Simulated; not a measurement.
# Li4O8Ga4, PBE: a self-consistent calculation at fixed positions

Program: an electronic-structure code (development build), plane waves with its own PAW datasets. The cell is strained, with displaced atoms. It was generated, and needn't be a real material.

## Input

Lengths are in Å, energies in eV and positions fractional. Keys for the starting density, mixing and convergence are left out.

```yaml
crystal:
  lattice:
    - [5.418196, 0.031923, -0.024714]
    - [0.037675, 6.375911, -0.002569]
    - [-0.022927, -0.002019, 4.943689]
  atoms:
    - { symbol: Li, position: [0.417577, 0.130154, 0.513859] }
    - { symbol: Li, position: [0.582032, 0.869585, 0.009844] }
    - { symbol: Li, position: [0.082785, 0.625966, 0.019321] }
    - { symbol: Li, position: [0.914609, 0.370316, 0.514355] }
    - { symbol: O, position: [0.068244, 0.112611, 0.367454] }
    - { symbol: O, position: [0.927709, 0.889613, 0.864022] }
    - { symbol: O, position: [0.42728, 0.609546, 0.861515] }
    - { symbol: O, position: [0.567199, 0.380306, 0.364207] }
    - { symbol: Ga, position: [0.079587, 0.12975, 0.000578] }
    - { symbol: Ga, position: [0.912586, 0.870326, 0.497119] }
    - { symbol: Ga, position: [0.420861, 0.628093, 0.50103] }
    - { symbol: Ga, position: [0.578456, 0.375685, 0.997316] }
    - { symbol: O, position: [0.409146, 0.136163, 0.89449] }
    - { symbol: O, position: [0.598456, 0.861638, 0.385862] }
    - { symbol: O, position: [0.093518, 0.631358, 0.392062] }
    - { symbol: O, position: [0.906581, 0.360821, 0.890772] }
kpoints:
  mp_grid: { grid: [4, 3, 4], shift: [0.5, 0.5, 0.0] }
magnetization:
  spin_polarized: false
scf:
  occupations: { method: fermi_dirac }
  lower_state_search: "off"
hamiltonian:
  pseudopotentials: { kind: paw }
  xc: pbe
basis:
  ecutwfc: 420
```

## Result

- Free energy: -20502.3646 eV per cell, -1281.3978 eV per atom (its zero depends on the PAW datasets)
- Energy extrapolated to zero smearing: -20502.3646 eV per cell
- Valence electrons: 112
- k-points at the start of the run: 24
- Spin: not polarised

Electrons near each atom are the smooth valence density's integral over a sphere (radii in Å: Li 1.40, O 0.95, Ga 1.40). The spheres may overlap, only waves up to 11 Å⁻¹ are summed, and the values aren't ionic charges.

| Atom | Electrons |
|---|---|
| Li 1 | 3.70 |
| Li 2 | 3.72 |
| Li 3 | 3.69 |
| Li 4 | 3.74 |
| O 5 | 5.76 |
| O 6 | 5.77 |
| O 7 | 5.81 |
| O 8 | 5.77 |
| Ga 9 | 13.48 |
| Ga 10 | 13.51 |
| Ga 11 | 13.43 |
| Ga 12 | 13.51 |
| O 13 | 5.77 |
| O 14 | 5.79 |
| O 15 | 5.77 |
| O 16 | 5.79 |

Long-wave Fourier components of the smooth valence density, as the integral over the cell of the density times exp(-iG·r), in electrons:

| h k l | d, Å | Re | Im |
|---|---|---|---|
| 0 1 0 | 6.376 | -0.36 | -0.35 |
| 1 0 0 | 5.418 | -0.29 | 0.63 |
| 0 0 1 | 4.944 | 0.00 | -0.06 |
| 1 1 0 | 4.153 | 22.1 | 0.57 |
| 1 -1 0 | 4.105 | 23.2 | 1.00 |
| 0 1 -1 | 3.908 | -0.47 | -25.7 |
| 0 1 1 | 3.905 | 0.49 | -26.4 |
| 1 0 -1 | 3.669 | -0.12 | -0.14 |
| 1 0 1 | 3.635 | 0.02 | -0.80 |
| 1 1 -1 | 3.192 | 0.18 | -11.9 |
| 0 2 0 | 3.188 | -1.61 | -0.02 |
| 1 -1 -1 | 3.168 | 0.11 | -11.0 |
| 1 1 1 | 3.168 | 0.67 | -10.6 |
| 1 -1 1 | 3.148 | -0.20 | -11.0 |

This state isn't known to be the ground state.
